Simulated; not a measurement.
# Te8Cu4Cl4, a composed functional: a self-consistent calculation at fixed positions

Program: an electronic-structure code (development build), plane waves with its own PAW datasets. The cell matches entry 2107068 of the Crystallography Open Database, at 0.981 times its volume per atom.

## Input

Lengths are in Å, energies in eV and positions fractional. Keys for the starting density, mixing and convergence are left out.

```yaml
crystal:
  lattice:
    - [8.15401, 0.0, 0.0]
    - [0.0, 4.90313627, 0.0]
    - [-10.7191302, 0.0, 10.7491054]
  atoms:
    - { symbol: Te, position: [0.2958, 0.2795, 0.3587] }
    - { symbol: Te, position: [0.7042, 0.7795, 0.1413] }
    - { symbol: Te, position: [0.7042, 0.7205, 0.6413] }
    - { symbol: Te, position: [0.2958, 0.2205, 0.8587] }
    - { symbol: Cu, position: [0.3283, 0.6403, 0.2489] }
    - { symbol: Cu, position: [0.6717, 0.1403, 0.2511] }
    - { symbol: Cu, position: [0.6717, 0.3597, 0.7511] }
    - { symbol: Cu, position: [0.3283, 0.8597, 0.7489] }
    - { symbol: Te, position: [0.998, 0.498, 0.3652] }
    - { symbol: Te, position: [0.002, 0.998, 0.1348] }
    - { symbol: Te, position: [0.002, 0.502, 0.6348] }
    - { symbol: Te, position: [0.998, 0.002, 0.8652] }
    - { symbol: Cl, position: [0.3296, 0.3912, 0.1185] }
    - { symbol: Cl, position: [0.6704, 0.8912, 0.3815] }
    - { symbol: Cl, position: [0.6704, 0.6088, 0.8815] }
    - { symbol: Cl, position: [0.3296, 0.1088, 0.6185] }
kpoints:
  mp_grid: { grid: [3, 4, 2], shift: [0.0, 0.5, 0.5] }
magnetization:
  spin_polarized: false
scf:
  occupations: { method: fermi_dirac, width: 0.0591 }
  lower_state_search: "off"
hamiltonian:
  pseudopotentials: { kind: paw }
  xc:
    exchange: { pbe: { weight: 1.0, kappa: 1.219, mu: 0.1288 } }
    correlation: pbesol
basis:
  ecutwfc: 420
```

## Result

- Free energy: -85896.7080 eV per cell, -5368.5443 eV per atom (its zero depends on the PAW datasets)
- Energy extrapolated to zero smearing: -85896.7076 eV per cell
- Valence electrons: 232
- k-points at the start of the run: 6
- Spin: not polarised

Electrons near each atom are the smooth valence density's integral over a sphere (radii in Å: Te 1.40, Cu 1.40, Cl 1.28). The spheres may overlap, only waves up to 11 Å⁻¹ are summed, and the values aren't ionic charges.

| Atom | Electrons |
|---|---|
| Te 1 | 14.10 |
| Te 2 | 14.10 |
| Te 3 | 14.10 |
| Te 4 | 14.10 |
| Cu 5 | 18.59 |
| Cu 6 | 18.59 |
| Cu 7 | 18.59 |
| Cu 8 | 18.59 |
| Te 9 | 14.08 |
| Te 10 | 14.08 |
| Te 11 | 14.08 |
| Te 12 | 14.08 |
| Cl 13 | 6.23 |
| Cl 14 | 6.23 |
| Cl 15 | 6.23 |
| Cl 16 | 6.23 |

Long-wave Fourier components of the smooth valence density, as its integral over the cell times exp(-iG·r), in electrons:

| h k l | d, Å | Re | Im |
|---|---|---|---|
| 1 0 -2 | 7.235 | -0.97 | 0.00 |
| 1 0 0 | 5.774 | -5.60 | 0.00 |
| 0 0 2 | 5.375 | -84.5 | 0.00 |
| 0 1 1 | 4.461 | 25.6 | 0.00 |
| 0 1 -1 | 4.461 | 25.6 | 0.00 |
| 1 1 -1 | 4.170 | -16.8 | 0.00 |
| 1 -1 -1 | 4.170 | -16.8 | 0.00 |
| 1 1 -2 | 4.059 | -29.7 | 0.00 |
| 1 -1 -2 | 4.059 | 29.7 | 0.00 |
| 2 0 -2 | 3.966 | 46.0 | 0.00 |
| 1 1 0 | 3.737 | -8.00 | 0.00 |
| 1 -1 0 | 3.737 | 8.00 | 0.00 |
| 0 1 2 | 3.622 | 31.6 | 0.00 |
| 0 1 -2 | 3.622 | -31.6 | 0.00 |

This state isn't known to be the ground state.
